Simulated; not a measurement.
# Sc4Si4Sm4, revPBE: a self-consistent calculation at fixed positions

Program: an electronic-structure code (development build), plane waves with its own PAW datasets. The cell is strained, with displaced atoms. It was generated, and needn't be a real material.

## Input

Lengths are in Å, energies in eV and positions fractional. Keys for the starting density, mixing and convergence are left out.

```yaml
crystal:
  lattice:
    - [-2.283825, 2.21626, 7.926601]
    - [4.328069, 0.002426, -0.066179]
    - [0.004852, 8.83268, 0.010176]
  atoms:
    - { symbol: Sc, position: [0.994798, 0.99514, 0.248498] }
    - { symbol: Sc, position: [0.983187, 0.986908, 0.73674] }
    - { symbol: Sc, position: [0.990157, 0.451006, 0.005357] }
    - { symbol: Sc, position: [0.99871, 0.483457, 0.508891] }
    - { symbol: Si, position: [0.260495, 0.112906, 0.932907] }
    - { symbol: Si, position: [0.226545, 0.091611, 0.434751] }
    - { symbol: Si, position: [0.771067, 0.814509, 0.559724] }
    - { symbol: Si, position: [0.738282, 0.868456, 0.049341] }
    - { symbol: Sm, position: [0.664304, 0.335834, 0.840081] }
    - { symbol: Sm, position: [0.651317, 0.351967, 0.326599] }
    - { symbol: Sm, position: [0.332972, 0.64804, 0.667653] }
    - { symbol: Sm, position: [0.336379, 0.699116, 0.166235] }
kpoints:
  mp_grid: { grid: [3, 4, 2], shift: [0.0, 0.0, 0.5] }
magnetization:
  spin_polarized: false
scf:
  occupations: { method: fermi_dirac }
  lower_state_search: "off"
hamiltonian:
  pseudopotentials: { kind: paw }
  xc: revpbe
basis:
  ecutwfc: 420
```

## Result

- Free energy: -44103.9429 eV per cell, -3675.3286 eV per atom (its zero depends on the PAW datasets)
- Energy extrapolated to zero smearing: -44102.2239 eV per cell
- Valence electrons: 124
- k-points at the start of the run: 12
- Spin: not polarised

Electrons near each atom are the smooth valence density's integral over a sphere (radii in Å: Sc 1.40, Si 1.40, Sm 1.40). The spheres may overlap, only waves up to 11 Å⁻¹ are summed, and the values aren't ionic charges.

| Atom | Electrons |
|---|---|
| Sc 1 | 9.52 |
| Sc 2 | 9.61 |
| Sc 3 | 9.51 |
| Sc 4 | 9.63 |
| Si 5 | 3.19 |
| Si 6 | 3.30 |
| Si 7 | 3.34 |
| Si 8 | 3.29 |
| Sm 9 | 13.70 |
| Sm 10 | 13.65 |
| Sm 11 | 13.64 |
| Sm 12 | 13.66 |

Long-wave Fourier components of the smooth valence density, as its integral over the cell times exp(-iG·r), in electrons:

| h k l | d, Å | Re | Im |
|---|---|---|---|
| 0 0 1 | 8.501 | 0.52 | -0.10 |
| 1 0 0 | 7.888 | 10.1 | 1.35 |
| 1 0 1 | 6.772 | -3.00 | 3.08 |
| 1 0 -1 | 5.129 | -1.37 | 0.20 |
| 1 0 2 | 4.255 | -14.8 | -3.32 |
| 0 0 2 | 4.250 | -16.3 | -2.47 |
| 1 -1 0 | 4.205 | -14.0 | -0.12 |
| 0 1 0 | 4.140 | -16.6 | -0.29 |
| 2 0 1 | 4.019 | -4.41 | -1.25 |
| 2 0 0 | 3.944 | 3.31 | 2.29 |
| 1 -1 1 | 3.868 | -6.01 | 1.87 |
| 0 1 1 | 3.846 | 2.57 | -4.21 |
| 1 -1 -1 | 3.678 | -1.08 | -0.20 |
| 0 1 -1 | 3.610 | 0.64 | -0.17 |

This state isn't known to be the ground state.
